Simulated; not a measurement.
# Ge2Th2O8, LDA: a self-consistent calculation at fixed positions

Program: an electronic-structure code (development build), plane waves with its own PAW datasets. The cell matches entry 1001686 of the Crystallography Open Database, at 0.977 times its volume per atom.

## Input

Lengths are in Å, energies in eV and positions fractional. Keys for the starting density, mixing and convergence are left out.

```yaml
crystal:
  lattice:
    - [-3.58658927, 3.58658927, 3.24380459]
    - [3.58658927, -3.58658927, 3.24380459]
    - [3.58658927, 3.58658927, -3.24380459]
  atoms:
    - { symbol: Ge, position: [0.5, 0.5, 0.0] }
    - { symbol: Ge, position: [0.25, 0.75, 0.5] }
    - { symbol: Th, position: [0.0, 0.0, 0.0] }
    - { symbol: Th, position: [0.75, 0.25, 0.5] }
    - { symbol: O, position: [0.5017, 0.3214, 0.1803] }
    - { symbol: O, position: [0.0714, 0.3911, 0.3197] }
    - { symbol: O, position: [0.1411, 0.3214, 0.8197] }
    - { symbol: O, position: [0.0714, 0.7517, 0.6803] }
    - { symbol: O, position: [0.2483, 0.9286, 0.3197] }
    - { symbol: O, position: [0.6786, 0.4983, 0.8197] }
    - { symbol: O, position: [0.6089, 0.9286, 0.6803] }
    - { symbol: O, position: [0.6786, 0.8589, 0.1803] }
kpoints:
  mp_grid: { grid: [4, 4, 4], shift: [0.0, 0.0, 0.0] }
magnetization:
  spin_polarized: false
scf:
  occupations: { method: fermi_dirac }
hamiltonian:
  pseudopotentials: { kind: paw }
  xc: lda
basis:
  ecutwfc: 420
```

## Result

- Free energy: -38632.1087 eV per cell, -3219.3424 eV per atom (its zero depends on the PAW datasets)
- Energy extrapolated to zero smearing: -38632.1087 eV per cell
- Valence electrons: 100
- k-points at the start of the run: 13
- Spin: not polarised

Electrons near each atom are the smooth valence density's integral over a sphere (radii in Å: Ge 1.40, Th 1.40, O 0.95). The spheres may overlap, only waves up to 11 Å⁻¹ are summed, and the values aren't ionic charges.

| Atom | Electrons |
|---|---|
| Ge 1 | 15.27 |
| Ge 2 | 15.27 |
| Th 3 | 8.62 |
| Th 4 | 8.62 |
| O 5 | 5.78 |
| O 6 | 5.78 |
| O 7 | 5.78 |
| O 8 | 5.78 |
| O 9 | 5.78 |
| O 10 | 5.78 |
| O 11 | 5.78 |
| O 12 | 5.78 |

Long-wave Fourier components of the smooth valence density, as its integral over the cell times exp(-iG·r), in electrons:

| h k l | d, Å | Re | Im |
|---|---|---|---|
| 1 0 -1 | 4.812 | -5.30 | 5.30 |
| 0 1 0 | 4.812 | -5.30 | 5.30 |
| 0 1 -1 | 4.812 | -5.30 | -5.30 |
| 1 0 0 | 4.812 | -5.30 | -5.30 |
| 1 -1 1 | 3.587 | 38.2 | 0.00 |
| 1 -1 -1 | 3.587 | 38.2 | 0.00 |
| 0 1 1 | 2.876 | -13.3 | -13.3 |
| 0 1 -2 | 2.876 | -13.3 | 13.3 |
| 1 0 1 | 2.876 | -13.3 | 13.3 |
| 1 0 -2 | 2.876 | -13.3 | -13.3 |
| 1 -2 0 | 2.876 | -13.3 | 13.3 |
| 1 -2 1 | 2.876 | -13.3 | -13.3 |
| 2 -1 0 | 2.876 | -13.3 | 13.3 |
| 2 -1 -1 | 2.876 | -13.3 | -13.3 |

This state isn't known to be the ground state.
